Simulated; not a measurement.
# Cs2NiF6Na, r2SCAN +U: a self-consistent calculation at fixed positions

Program: an electronic-structure code (development build), plane waves with its own PAW datasets. The cell is a known structure type with other elements put in, then strained and with its atoms displaced. It was generated, and needn't be a real material.

## Input

Lengths are in Å, energies in eV and positions fractional. Keys for the starting density, mixing and convergence are left out.

```yaml
crystal:
  lattice:
    - [0.024701, 4.299482, 4.327517]
    - [4.388789, 0.007236, 4.344981]
    - [4.360692, 4.28885, 0.035333]
  atoms:
    - { symbol: Cs, position: [0.251894, 0.234073, 0.255658] }
    - { symbol: Cs, position: [0.766486, 0.721394, 0.753217] }
    - { symbol: Ni, position: [0.996192, 0.990928, 0.000514] }
    - { symbol: F, position: [0.779465, 0.221515, 0.226636] }
    - { symbol: F, position: [0.222583, 0.776434, 0.236621] }
    - { symbol: F, position: [0.226193, 0.802025, 0.759996] }
    - { symbol: F, position: [0.774864, 0.21552, 0.774003] }
    - { symbol: F, position: [0.24197, 0.220198, 0.755638] }
    - { symbol: F, position: [0.771989, 0.784514, 0.216019] }
    - { symbol: Na, position: [0.497283, 0.513962, 0.501369] }
kpoints:
  mp_grid: { grid: [4, 4, 4], shift: [0.0, 0.0, 0.5] }
magnetization:
  spin_polarized: false
scf:
  occupations: { method: fermi_dirac }
  lower_state_search: "off"
hamiltonian:
  pseudopotentials: { kind: paw }
  xc: r2scan
  hubbard:
    projectors: all-electron-ortho-atomic
    sites: [{ species: Ni, l: d, u_eff: 5.19 }]
basis:
  ecutwfc: 500
```

## Result

- Free energy: -23570.1866 eV per cell, -2357.0187 eV per atom (its zero depends on the PAW datasets)
- Energy extrapolated to zero smearing: -23570.1212 eV per cell
- Valence electrons: 87
- k-points at the start of the run: 32
- Spin: not polarised

Electrons near each atom are the smooth valence density's integral over a sphere (radii in Å: Cs 1.40, Ni 1.38, F 0.96, Na 1.40). The spheres may overlap, only waves up to 11 Å⁻¹ are summed, and the values aren't ionic charges.

| Atom | Electrons |
|---|---|
| Cs 1 | 6.74 |
| Cs 2 | 6.73 |
| Ni 3 | 18.01 |
| F 4 | 6.69 |
| F 5 | 6.70 |
| F 6 | 6.71 |
| F 7 | 6.71 |
| F 8 | 6.69 |
| F 9 | 6.73 |
| Na 10 | 8.28 |

Eigenvalues of the Hubbard occupation matrices (for one spin):

- Ni 3 3d: 0.30 0.72 1.00 1.00 1.00

Long-wave Fourier components of the smooth valence density, as the integral over the cell of the density times exp(-iG·r), in electrons:

| h k l | d, Å | Re | Im |
|---|---|---|---|
| 1 1 1 | 5.018 | 13.9 | 1.70 |
| 0 1 0 | 5.007 | 15.9 | 1.23 |
| 1 0 0 | 4.981 | 14.0 | 0.11 |
| 0 0 1 | 4.964 | 12.4 | 0.17 |
| 0 1 1 | 4.362 | 25.8 | 0.17 |
| 1 1 0 | 4.318 | 25.4 | -0.15 |
| 1 0 1 | 4.290 | 25.4 | 2.42 |
| 1 2 1 | 3.088 | 16.9 | 3.28 |
| 1 -1 0 | 3.060 | 16.6 | -1.67 |
| 1 1 2 | 3.058 | 15.7 | 2.36 |
| 1 0 -1 | 3.050 | 15.9 | 2.89 |
| 2 1 1 | 3.050 | 15.7 | 0.24 |
| 0 1 -1 | 3.037 | 15.8 | 0.50 |
| 1 2 2 | 2.633 | 3.36 | 3.41 |

This state isn't known to be the ground state. Spin polarisation was switched off, and a magnetic state may lie much lower.
